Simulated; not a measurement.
# PrNi2Si2, a composed functional: a self-consistent calculation at fixed positions

Program: an electronic-structure code (development build), plane waves with its own PAW datasets. The cell is a known structure type with other elements put in, at an estimated volume. It was generated, and needn't be a real material.

## Input

Lengths are in Å, energies in eV and positions fractional. Keys for the starting density, mixing and convergence are left out.

```yaml
crystal:
  lattice:
    - [0.0, 3.8905401, 0.0]
    - [3.8905401, 0.0, 0.0]
    - [1.94526955, 1.94526955, -5.37929195]
  atoms:
    - { symbol: Pr, position: [0.0, 0.0, 0.0] }
    - { symbol: Ni, position: [0.75, 0.25, 0.5] }
    - { symbol: Ni, position: [0.25, 0.75, 0.5] }
    - { symbol: Si, position: [0.375, 0.375, 0.25] }
    - { symbol: Si, position: [0.625, 0.625, 0.75] }
kpoints:
  mp_grid: { grid: [5, 5, 4], shift: [0.0, 0.0, 0.0] }
magnetization:
  spin_polarized: false
scf:
  occupations: { method: fermi_dirac }
  lower_state_search: "off"
hamiltonian:
  pseudopotentials: { kind: paw }
  xc: { exchange: b88, correlation: vwn5 }
basis:
  ecutwfc: 420
```

## Result

- Free energy: -20094.1238 eV per cell, -4018.8248 eV per atom (its zero depends on the PAW datasets)
- Energy extrapolated to zero smearing: -20093.8782 eV per cell
- Valence electrons: 57
- k-points at the start of the run: 33
- Spin: not polarised

Electrons near each atom are the smooth valence density's integral over a sphere (radii in Å: Pr 1.40, Ni 1.38, Si 1.40). The spheres may overlap, only waves up to 11 Å⁻¹ are summed, and the values aren't ionic charges.

| Atom | Electrons |
|---|---|
| Pr 1 | 10.44 |
| Ni 2 | 17.90 |
| Ni 3 | 17.90 |
| Si 4 | 3.60 |
| Si 5 | 3.60 |

Long-wave Fourier components of the smooth valence density, as its integral over the cell times exp(-iG·r), in electrons:

| h k l | d, Å | Re | Im |
|---|---|---|---|
| 0 0 1 | 5.379 | -23.1 | 0.00 |
| 0 1 0 | 3.659 | 4.69 | 0.00 |
| 1 0 0 | 3.659 | 4.69 | 0.00 |
| 0 1 1 | 3.659 | 4.69 | 0.00 |
| 1 0 1 | 3.659 | 4.69 | 0.00 |
| 1 1 1 | 2.751 | -19.6 | 0.00 |
| 1 -1 0 | 2.751 | -19.6 | 0.00 |
| 0 0 2 | 2.690 | 28.8 | 0.00 |
| 0 1 2 | 2.637 | 5.60 | 0.00 |
| 0 1 -1 | 2.637 | 5.60 | 0.00 |
| 1 0 2 | 2.637 | 5.60 | 0.00 |
| 1 0 -1 | 2.637 | 5.60 | 0.00 |
| 1 1 0 | 2.449 | 28.3 | 0.00 |
| 1 1 2 | 2.449 | 28.3 | 0.00 |

This state isn't known to be the ground state.
